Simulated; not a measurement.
# Br4N4Hf4, PBE: a self-consistent calculation at fixed positions

Program: an electronic-structure code (development build), plane waves with its own PAW datasets. The cell is disordered. It was generated, and needn't be a real material.

## Input

Lengths are in Å, energies in eV and positions fractional. Keys for the starting density, mixing and convergence are left out.

```yaml
crystal:
  lattice:
    - [6.336545, 1.041121, -0.109685]
    - [-1.295332, 6.08548, 0.722947]
    - [-0.252225, 0.959396, 7.243343]
  atoms:
    - { symbol: Br, position: [0.358869, 0.227083, 0.212511] }
    - { symbol: Br, position: [0.397071, 0.975068, 0.610869] }
    - { symbol: Br, position: [0.500229, 0.529443, 0.666016] }
    - { symbol: Br, position: [0.017031, 0.138859, 0.43932] }
    - { symbol: "N", position: [0.118876, 0.521341, 0.706878] }
    - { symbol: "N", position: [0.681708, 0.303168, 0.363111] }
    - { symbol: "N", position: [0.779612, 0.29089, 0.639524] }
    - { symbol: "N", position: [0.181581, 0.763323, 0.436363] }
    - { symbol: Hf, position: [0.770116, 0.755057, 0.306651] }
    - { symbol: Hf, position: [0.862341, 0.28641, 0.019277] }
    - { symbol: Hf, position: [0.302894, 0.810237, 0.048168] }
    - { symbol: Hf, position: [0.826163, 0.843174, 0.807056] }
kpoints:
  mp_grid: { grid: [3, 3, 3], shift: [0.0, 0.0, 0.0] }
magnetization:
  spin_polarized: false
scf:
  occupations: { method: fermi_dirac, width: 0.0358 }
  lower_state_search: "off"
hamiltonian:
  pseudopotentials: { kind: paw }
  xc: pbe
basis:
  ecutwfc: 420
```

## Result

- Free energy: -75534.7818 eV per cell, -6294.5651 eV per atom (its zero depends on the PAW datasets)
- Energy extrapolated to zero smearing: -75534.7582 eV per cell
- Valence electrons: 152
- k-points at the start of the run: 14
- Spin: not polarised

Electrons near each atom are the smooth valence density's integral over a sphere (radii in Å: Br 1.40, N 1.02, Hf 1.40). The spheres may overlap, only waves up to 11 Å⁻¹ are summed, and the values aren't ionic charges.

| Atom | Electrons |
|---|---|
| Br 1 | 5.99 |
| Br 2 | 6.03 |
| Br 3 | 5.93 |
| Br 4 | 6.00 |
| N 5 | 4.22 |
| N 6 | 4.33 |
| N 7 | 4.29 |
| N 8 | 4.29 |
| Hf 9 | 23.45 |
| Hf 10 | 23.44 |
| Hf 11 | 23.44 |
| Hf 12 | 23.50 |

Long-wave Fourier components of the smooth valence density, as its integral over the cell times exp(-iG·r), in electrons:

| h k l | d, Å | Re | Im |
|---|---|---|---|
| 0 0 1 | 7.080 | 23.0 | -6.22 |
| 1 0 0 | 6.414 | 17.2 | 32.3 |
| 0 1 0 | 6.061 | 14.4 | 29.7 |
| 0 1 1 | 5.299 | 5.74 | 1.56 |
| 1 0 -1 | 4.797 | 11.1 | -8.57 |
| 1 0 1 | 4.711 | 5.34 | 3.30 |
| 1 -1 0 | 4.502 | -5.05 | 4.45 |
| 1 1 0 | 4.315 | 6.33 | -10.9 |
| 1 -1 -1 | 4.191 | -20.7 | 8.08 |
| 0 1 -1 | 4.126 | 4.01 | -2.17 |
| 1 1 1 | 3.987 | 2.52 | -14.7 |
| 0 0 2 | 3.540 | 1.69 | 4.25 |
| 1 -1 1 | 3.499 | -35.9 | 12.8 |
| 0 1 2 | 3.452 | -17.4 | -18.1 |

This state isn't known to be the ground state.
